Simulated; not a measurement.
# CaCoO2, PBE: a self-consistent calculation at fixed positions

Program: an electronic-structure code (development build), plane waves with its own PAW datasets. The cell is a known structure type with other elements put in, at an estimated volume. It was generated, and needn't be a real material.

## Input

Lengths are in Å, energies in eV and positions fractional. Keys for the starting density, mixing and convergence are left out.

```yaml
crystal:
  lattice:
    - [3.93801707, 0.0, 0.0]
    - [0.0, 3.93801707, 0.0]
    - [0.0, 0.0, 3.3950456]
  atoms:
    - { symbol: Ca, position: [0.5, 0.5, 0.5] }
    - { symbol: Co, position: [0.0, 0.0, 0.0], spin: 3, spin_axis: [1.0, 0.0, 0.0] }
    - { symbol: O, position: [0.5, 0.0, 0.0] }
    - { symbol: O, position: [0.0, 0.5, 0.0] }
kpoints:
  mp_grid: { grid: [5, 5, 5], shift: [0.0, 0.0, 0.0] }
magnetization:
  noncollinear: true
  spin_orbit: false
  spin_spiral: { q: [0.0, 0.0, 0.0] }
scf:
  occupations: { method: fermi_dirac }
hamiltonian:
  pseudopotentials: { kind: paw }
  xc: pbe
basis:
  ecutwfc: 420
```

## Result

- Free energy: -8080.1502 eV per cell, -2020.0375 eV per atom (its zero depends on the PAW datasets)
- Energy extrapolated to zero smearing: -8080.0996 eV per cell
- Valence electrons: 39
- k-points at the start of the run: 18
- Spin: spinor wavefunctions

Electrons near each atom are the smooth valence density's integral over a sphere (radii in Å: Ca 1.40, Co 1.39, O 0.95). The spheres may overlap, only waves up to 11 Å⁻¹ are summed, and the values aren't ionic charges. The spin moments are the program's own, under a smooth weight round each atom that overlaps its neighbours', so an atom can show some of a neighbour's spin and they needn't add up to the total. Each is in the spiral's frame at its atom.

| Atom | Electrons | Spin moment (x, y, z), μB |
|---|---|---|
| Ca 1 | 8.43 | -0.01, 0.00, 0.00 |
| Co 2 | 16.88 | 1.79, 0.00, 0.00 |
| O 3 | 5.63 | 0.26, 0.00, 0.00 |
| O 4 | 5.63 | 0.26, 0.00, 0.00 |

Long-wave Fourier components of the smooth valence density, as its integral over the cell times exp(-iG·r), in electrons:

| h k l | d, Å | Re | Im |
|---|---|---|---|
| 0 1 0 | 3.938 | 7.15 | 0.00 |
| 1 0 0 | 3.938 | 7.15 | 0.00 |
| 0 0 1 | 3.395 | 16.6 | 0.00 |
| 1 1 0 | 2.785 | 8.78 | 0.00 |
| 1 -1 0 | 2.785 | 8.78 | 0.00 |
| 0 1 1 | 2.571 | 16.3 | 0.00 |
| 0 1 -1 | 2.571 | 16.3 | 0.00 |
| 1 0 1 | 2.571 | 16.3 | 0.00 |
| 1 0 -1 | 2.571 | 16.3 | 0.00 |
| 1 1 1 | 2.153 | -0.44 | 0.00 |
| 1 1 -1 | 2.153 | -0.44 | 0.00 |
| 1 -1 1 | 2.153 | -0.44 | 0.00 |
| 1 -1 -1 | 2.153 | -0.44 | 0.00 |
| 0 2 0 | 1.969 | 18.9 | 0.00 |

This state isn't known to be the ground state.
